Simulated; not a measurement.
# Pd3Li3Pb3, a composed functional: a self-consistent calculation at fixed positions

Program: an electronic-structure code (development build), plane waves with its own PAW datasets. The cell is a known structure type with other elements put in, at an estimated volume. It was generated, and needn't be a real material.

## Input

Lengths are in Å, energies in eV and positions fractional. Keys for the starting density, mixing and convergence are left out.

```yaml
crystal:
  lattice:
    - [7.24741492, 0.0, 0.0]
    - [-3.62370746, 6.2764469, 0.0]
    - [0.0, 0.0, 3.58721697]
  atoms:
    - { symbol: Pd, position: [0.3333, 0.6667, 0.0] }
    - { symbol: Pd, position: [0.6667, 0.3333, 0.0] }
    - { symbol: Li, position: [0.605, 0.0, 0.5] }
    - { symbol: Li, position: [0.395, 0.395, 0.5] }
    - { symbol: Li, position: [0.0, 0.605, 0.5] }
    - { symbol: Pb, position: [0.26, 0.0, 0.0] }
    - { symbol: Pb, position: [0.74, 0.74, 0.0] }
    - { symbol: Pb, position: [0.0, 0.26, 0.0] }
    - { symbol: Pd, position: [0.0, 0.0, 0.5] }
kpoints:
  mp_grid: { grid: [3, 3, 5], shift: [0.0, 0.0, 0.0] }
magnetization:
  spin_polarized: false
scf:
  occupations: { method: fermi_dirac, width: 0.0177 }
  lower_state_search: "off"
hamiltonian:
  pseudopotentials: { kind: paw }
  xc: { exchange: r2scan, correlation: pbe }
basis:
  ecutwfc: 500
```

## Result

- Free energy: -57330.6848 eV per cell, -6370.0761 eV per atom (its zero depends on the PAW datasets)
- Energy extrapolated to zero smearing: -57330.6814 eV per cell
- Valence electrons: 105
- k-points at the start of the run: 12
- Spin: not polarised

Electrons near each atom are the smooth valence density's integral over a sphere (radii in Å: Pd 1.40, Li 1.40, Pb 1.40). The spheres may overlap, only waves up to 11 Å⁻¹ are summed, and the values aren't ionic charges.

| Atom | Electrons |
|---|---|
| Pd 1 | 17.33 |
| Pd 2 | 17.33 |
| Li 3 | 2.70 |
| Li 4 | 2.70 |
| Li 5 | 2.70 |
| Pb 6 | 12.26 |
| Pb 7 | 12.26 |
| Pb 8 | 12.26 |
| Pd 9 | 17.82 |

Long-wave Fourier components of the smooth valence density, as its integral over the cell times exp(-iG·r), in electrons:

| h k l | d, Å | Re | Im |
|---|---|---|---|
| 0 1 0 | 6.276 | 8.82 | 0.00 |
| 1 0 0 | 6.276 | 8.82 | 0.00 |
| 1 -1 0 | 6.276 | 8.80 | 0.00 |
| 1 1 0 | 3.624 | 27.3 | -14.4 |
| 2 -1 0 | 3.624 | 27.3 | 14.4 |
| 1 -2 0 | 3.624 | 27.3 | -14.4 |
| 0 0 1 | 3.587 | 33.6 | 0.00 |
| 0 2 0 | 3.138 | -4.99 | 0.00 |
| 2 0 0 | 3.138 | -4.99 | 0.00 |
| 2 -2 0 | 3.138 | -4.97 | 0.00 |
| 0 1 1 | 3.114 | -16.2 | 0.00 |
| 0 1 -1 | 3.114 | -16.2 | 0.00 |
| 1 0 1 | 3.114 | -16.2 | 0.00 |
| 1 0 -1 | 3.114 | -16.2 | 0.00 |

This state isn't known to be the ground state.
